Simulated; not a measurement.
# Bi2SnCl6, PBE: a self-consistent calculation at fixed positions

Program: an electronic-structure code (development build), plane waves with its own PAW datasets. The cell is a known structure type with other elements put in, then strained and with its atoms displaced. It was generated, and needn't be a real material.

## Input

Lengths are in Å, energies in eV and positions fractional. Keys for the starting density, mixing and convergence are left out.

```yaml
crystal:
  lattice:
    - [-0.084364, 5.058426, 5.292988]
    - [5.159186, -0.036465, 5.245089]
    - [4.937786, 4.789127, 0.184935]
  atoms:
    - { symbol: Bi, position: [0.253577, 0.250909, 0.257068] }
    - { symbol: Bi, position: [0.756473, 0.74635, 0.753159] }
    - { symbol: Sn, position: [0.000964, 0.006125, 0.989067] }
    - { symbol: Cl, position: [0.757149, 0.240751, 0.241103] }
    - { symbol: Cl, position: [0.240091, 0.765576, 0.226264] }
    - { symbol: Cl, position: [0.240305, 0.765229, 0.76353] }
    - { symbol: Cl, position: [0.765502, 0.217862, 0.776256] }
    - { symbol: Cl, position: [0.251735, 0.223705, 0.771464] }
    - { symbol: Cl, position: [0.766484, 0.760127, 0.234491] }
kpoints:
  mp_grid: { grid: [3, 3, 3], shift: [0.0, 0.0, 0.0] }
magnetization:
  spin_polarized: false
scf:
  occupations: { method: fermi_dirac }
  lower_state_search: "off"
hamiltonian:
  pseudopotentials: { kind: paw }
  xc: pbe
basis:
  ecutwfc: 420
```

## Result

- Free energy: -37296.6876 eV per cell, -4144.0764 eV per atom (its zero depends on the PAW datasets)
- Energy extrapolated to zero smearing: -37296.5336 eV per cell
- Valence electrons: 86
- k-points at the start of the run: 14
- Spin: not polarised

Electrons near each atom are the smooth valence density's integral over a sphere (radii in Å: Bi 1.40, Sn 1.40, Cl 1.28). The spheres may overlap, only waves up to 11 Å⁻¹ are summed, and the values aren't ionic charges.

| Atom | Electrons |
|---|---|
| Bi 1 | 12.52 |
| Bi 2 | 12.51 |
| Sn 3 | 12.50 |
| Cl 4 | 6.17 |
| Cl 5 | 6.22 |
| Cl 6 | 6.21 |
| Cl 7 | 6.28 |
| Cl 8 | 6.18 |
| Cl 9 | 6.17 |

Long-wave Fourier components of the smooth valence density, as its integral over the cell times exp(-iG·r), in electrons:

| h k l | d, Å | Re | Im |
|---|---|---|---|
| 1 0 0 | 6.008 | 14.1 | -0.13 |
| 0 1 0 | 5.928 | 15.3 | -0.28 |
| 1 1 1 | 5.865 | 14.7 | 0.23 |
| 0 0 1 | 5.588 | 15.0 | 0.70 |
| 1 1 0 | 5.171 | -0.86 | 0.36 |
| 0 1 1 | 5.082 | -0.84 | 2.07 |
| 1 0 1 | 4.931 | -0.63 | 1.51 |
| 1 2 1 | 3.678 | 19.3 | -0.16 |
| 2 1 1 | 3.656 | 19.2 | -0.95 |
| 1 -1 0 | 3.654 | 19.3 | -1.02 |
| 1 0 -1 | 3.573 | 18.9 | -0.63 |
| 0 1 -1 | 3.487 | 19.2 | -1.32 |
| 1 1 2 | 3.434 | 18.6 | -0.89 |
| 2 2 1 | 3.148 | 7.47 | -0.12 |

This state isn't known to be the ground state.
